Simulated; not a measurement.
# Lu2H8, a composed functional: a self-consistent calculation at fixed positions

Program: an electronic-structure code (development build), plane waves with its own PAW datasets. The cell is a known structure type with other elements put in, at an estimated volume. It was generated, and needn't be a real material.

## Input

Lengths are in Å, energies in eV and positions fractional. Keys for the starting density, mixing and convergence are left out.

```yaml
crystal:
  lattice:
    - [0.0, 4.578029, 0.0]
    - [4.467008, -2.289015, 0.0]
    - [-0.15422, 2.289015, -7.689016]
  atoms:
    - { symbol: Lu, position: [0.9258, 0.75, 0.75] }
    - { symbol: Lu, position: [0.0742, 0.25, 0.25] }
    - { symbol: H, position: [0.9698, 0.4509, 0.8035] }
    - { symbol: H, position: [0.3224, 0.0491, 0.6965] }
    - { symbol: H, position: [0.0302, 0.5491, 0.1965] }
    - { symbol: H, position: [0.6776, 0.9509, 0.3035] }
    - { symbol: H, position: [0.7493, 0.6467, 0.5765] }
    - { symbol: H, position: [0.6791, 0.8533, 0.9235] }
    - { symbol: H, position: [0.2507, 0.3533, 0.4235] }
    - { symbol: H, position: [0.3209, 0.1467, 0.0765] }
kpoints:
  mp_grid: { grid: [5, 4, 3], shift: [0.5, 0.5, 0.0] }
magnetization:
  spin_polarized: false
scf:
  occupations: { method: gaussian, width: 0.1682 }
  lower_state_search: "off"
hamiltonian:
  pseudopotentials: { kind: paw }
  xc: { exchange: rpw86, correlation: vwn5 }
total_charge: -2
basis:
  ecutwfc: 420
```

## Result

- Free energy: -29897.3966 eV per cell, -2989.7397 eV per atom (its zero depends on the PAW datasets)
- Energy extrapolated to zero smearing: -29897.3966 eV per cell
- Valence electrons: 60
- k-points at the start of the run: 30
- Spin: not polarised

Electrons near each atom are the smooth valence density's integral over a sphere (radii in Å: Lu 1.40, H 0.66). The spheres may overlap, only waves up to 11 Å⁻¹ are summed, and the values aren't ionic charges.

| Atom | Electrons |
|---|---|
| Lu 1 | 23.50 |
| Lu 2 | 23.50 |
| H 3 | 0.79 |
| H 4 | 0.79 |
| H 5 | 0.79 |
| H 6 | 0.79 |
| H 7 | 0.80 |
| H 8 | 0.80 |
| H 9 | 0.80 |
| H 10 | 0.80 |

Long-wave Fourier components of the smooth valence density, as its integral over the cell times exp(-iG·r), in electrons:

| h k l | d, Å | Re | Im |
|---|---|---|---|
| 1 0 0 | 3.947 | 35.2 | 0.00 |
| 1 -1 1 | 3.947 | 35.2 | 0.00 |
| 1 0 1 | 3.929 | -17.8 | 0.00 |
| 1 -1 0 | 3.929 | 17.8 | 0.00 |
| 0 1 -1 | 3.896 | 40.2 | 0.00 |
| 0 0 2 | 3.845 | -39.6 | 0.00 |
| 0 1 1 | 3.829 | -38.1 | 0.00 |
| 1 0 -1 | 3.204 | 16.6 | 0.00 |
| 1 -1 2 | 3.204 | -16.6 | 0.00 |
| 1 0 2 | 3.175 | -34.2 | 0.00 |
| 1 -1 -1 | 3.175 | -34.2 | 0.00 |
| 1 1 0 | 2.470 | -19.0 | 0.00 |
| 1 -2 1 | 2.470 | 19.0 | 0.00 |
| 1 0 -2 | 2.466 | -27.3 | 0.00 |

This state isn't known to be the ground state.
